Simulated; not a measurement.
# P4Cl4Ge, PBE: a self-consistent calculation at fixed positions

Program: an electronic-structure code (development build), plane waves with its own PAW datasets. The cell is a crystal's, with a point defect. It was generated, and needn't be a real material.

## Input

Lengths are in Å, energies in eV and positions fractional. Keys for the starting density, mixing and convergence are left out.

```yaml
crystal:
  lattice:
    - [-5.995982, -0.035084, 0.007758]
    - [-0.007758, -0.007967, 6.037286]
    - [3.036954, 6.071979, -3.030489]
  atoms:
    - { symbol: P, position: [0.714961, 0.777534, 0.50015] }
    - { symbol: P, position: [0.256626, 0.255698, 0.516682] }
    - { symbol: P, position: [0.988145, 0.529874, 0.02039] }
    - { symbol: P, position: [0.479309, 0.932663, 0.985806] }
    - { symbol: Cl, position: [0.992906, 0.950249, 0.002539] }
    - { symbol: Cl, position: [0.492017, 0.514433, 0.004449] }
    - { symbol: Cl, position: [0.795297, 0.230681, 0.537534] }
    - { symbol: Cl, position: [0.223608, 0.769946, 0.531445] }
    - { symbol: Ge, position: [0.919473, 0.905661, 0.347946] }
kpoints:
  mp_grid: { grid: [4, 4, 3], shift: [0.5, 0.5, 0.5] }
magnetization:
  spin_polarized: false
scf:
  occupations: { method: fermi_dirac }
  lower_state_search: "off"
hamiltonian:
  pseudopotentials: { kind: paw }
  xc: pbe
basis:
  ecutwfc: 420
```

## Result

- Free energy: -11626.7651 eV per cell, -1291.8628 eV per atom (its zero depends on the PAW datasets)
- Energy extrapolated to zero smearing: -11626.5917 eV per cell
- Valence electrons: 62
- k-points at the start of the run: 24
- Spin: not polarised

Electrons near each atom are the smooth valence density's integral over a sphere (radii in Å: P 1.39, Cl 1.28, Ge 1.40). The spheres may overlap, only waves up to 11 Å⁻¹ are summed, and the values aren't ionic charges.

| Atom | Electrons |
|---|---|
| P 1 | 4.04 |
| P 2 | 3.96 |
| P 3 | 3.83 |
| P 4 | 3.81 |
| Cl 5 | 6.04 |
| Cl 6 | 6.04 |
| Cl 7 | 6.18 |
| Cl 8 | 6.22 |
| Ge 9 | 13.39 |

Long-wave Fourier components of the smooth valence density, as its integral over the cell times exp(-iG·r), in electrons:

| h k l | d, Å | Re | Im |
|---|---|---|---|
| 0 0 1 | 6.050 | -6.98 | -7.68 |
| 0 1 -1 | 5.408 | -14.2 | 7.54 |
| 1 0 -1 | 5.397 | -12.7 | 5.46 |
| 0 1 0 | 5.397 | 11.4 | 11.1 |
| 1 0 0 | 5.348 | 12.2 | 5.41 |
| 1 1 -1 | 4.260 | -11.0 | -2.49 |
| 1 -1 0 | 4.249 | 11.7 | 0.10 |
| 1 1 -2 | 3.500 | 14.2 | -4.47 |
| 1 -1 -1 | 3.488 | 2.27 | 8.83 |
| 1 -1 1 | 3.467 | 0.27 | -11.2 |
| 1 1 0 | 3.466 | 12.4 | 9.25 |
| 1 0 -2 | 3.365 | 2.86 | -8.95 |
| 0 1 -2 | 3.358 | 4.12 | -7.50 |
| 0 1 1 | 3.350 | -1.38 | -6.78 |

This state isn't known to be the ground state.
